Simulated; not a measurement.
# Ca4Cl2Bi4, r2SCAN: a self-consistent calculation at fixed positions

Program: an electronic-structure code (development build), plane waves with its own PAW datasets. The cell is a known structure type with other elements put in, then strained and with its atoms displaced. It was generated, and needn't be a real material.

## Input

Lengths are in Å, energies in eV and positions fractional. Keys for the starting density, mixing and convergence are left out.

```yaml
crystal:
  lattice:
    - [4.505979, 0.013455, 0.077706]
    - [2.227263, -8.505925, -0.002364]
    - [-0.128574, -0.035667, -7.402238]
  atoms:
    - { symbol: Ca, position: [0.313803, 0.404747, 0.421166] }
    - { symbol: Ca, position: [0.663752, 0.636325, 0.95606] }
    - { symbol: Ca, position: [0.454337, 0.05281, 0.749726] }
    - { symbol: Ca, position: [0.480857, 0.956515, 0.263679] }
    - { symbol: Cl, position: [0.103173, 0.781949, 0.644154] }
    - { symbol: Cl, position: [0.932345, 0.19328, 0.12067] }
    - { symbol: Bi, position: [0.11097, 0.886284, 0.03672] }
    - { symbol: Bi, position: [0.87955, 0.163008, 0.467722] }
    - { symbol: Bi, position: [0.337811, 0.362874, 0.042847] }
    - { symbol: Bi, position: [0.672964, 0.662938, 0.503123] }
kpoints:
  mp_grid: { grid: [4, 2, 3], shift: [0.0, 0.5, 0.0] }
magnetization:
  spin_polarized: false
scf:
  occupations: { method: fermi_dirac, width: 0.0661 }
  lower_state_search: "off"
hamiltonian:
  pseudopotentials: { kind: paw }
  xc: r2scan
basis:
  ecutwfc: 500
```

## Result

- Free energy: -59099.7700 eV per cell, -5909.9770 eV per atom (its zero depends on the PAW datasets)
- Energy extrapolated to zero smearing: -59099.7304 eV per cell
- Valence electrons: 114
- k-points at the start of the run: 12
- Spin: not polarised

Electrons near each atom are the smooth valence density's integral over a sphere (radii in Å: Ca 1.40, Cl 1.28, Bi 1.40). The spheres may overlap, only waves up to 11 Å⁻¹ are summed, and the values aren't ionic charges.

| Atom | Electrons |
|---|---|
| Ca 1 | 8.55 |
| Ca 2 | 8.40 |
| Ca 3 | 8.38 |
| Ca 4 | 8.69 |
| Cl 5 | 6.25 |
| Cl 6 | 6.33 |
| Bi 7 | 13.16 |
| Bi 8 | 13.08 |
| Bi 9 | 12.99 |
| Bi 10 | 12.97 |

Long-wave Fourier components of the smooth valence density, as its integral over the cell times exp(-iG·r), in electrons:

| h k l | d, Å | Re | Im |
|---|---|---|---|
| 0 1 0 | 8.512 | 8.83 | 0.08 |
| 0 0 1 | 7.399 | 0.03 | -10.2 |
| 0 1 1 | 5.611 | -7.73 | 0.78 |
| 0 1 -1 | 5.558 | 12.2 | 1.43 |
| 1 0 0 | 4.360 | -6.51 | -3.53 |
| 1 1 0 | 4.348 | 2.33 | -4.08 |
| 0 2 0 | 4.256 | -4.96 | 0.08 |
| 1 0 -1 | 3.817 | 2.74 | -14.7 |
| 1 1 -1 | 3.800 | 2.73 | 8.04 |
| 0 2 1 | 3.704 | 17.3 | 18.7 |
| 0 0 2 | 3.699 | 30.8 | -4.44 |
| 1 1 1 | 3.699 | 1.98 | 1.30 |
| 1 0 1 | 3.699 | -2.25 | -16.8 |
| 0 2 -1 | 3.674 | -6.59 | 22.2 |

This state isn't known to be the ground state.
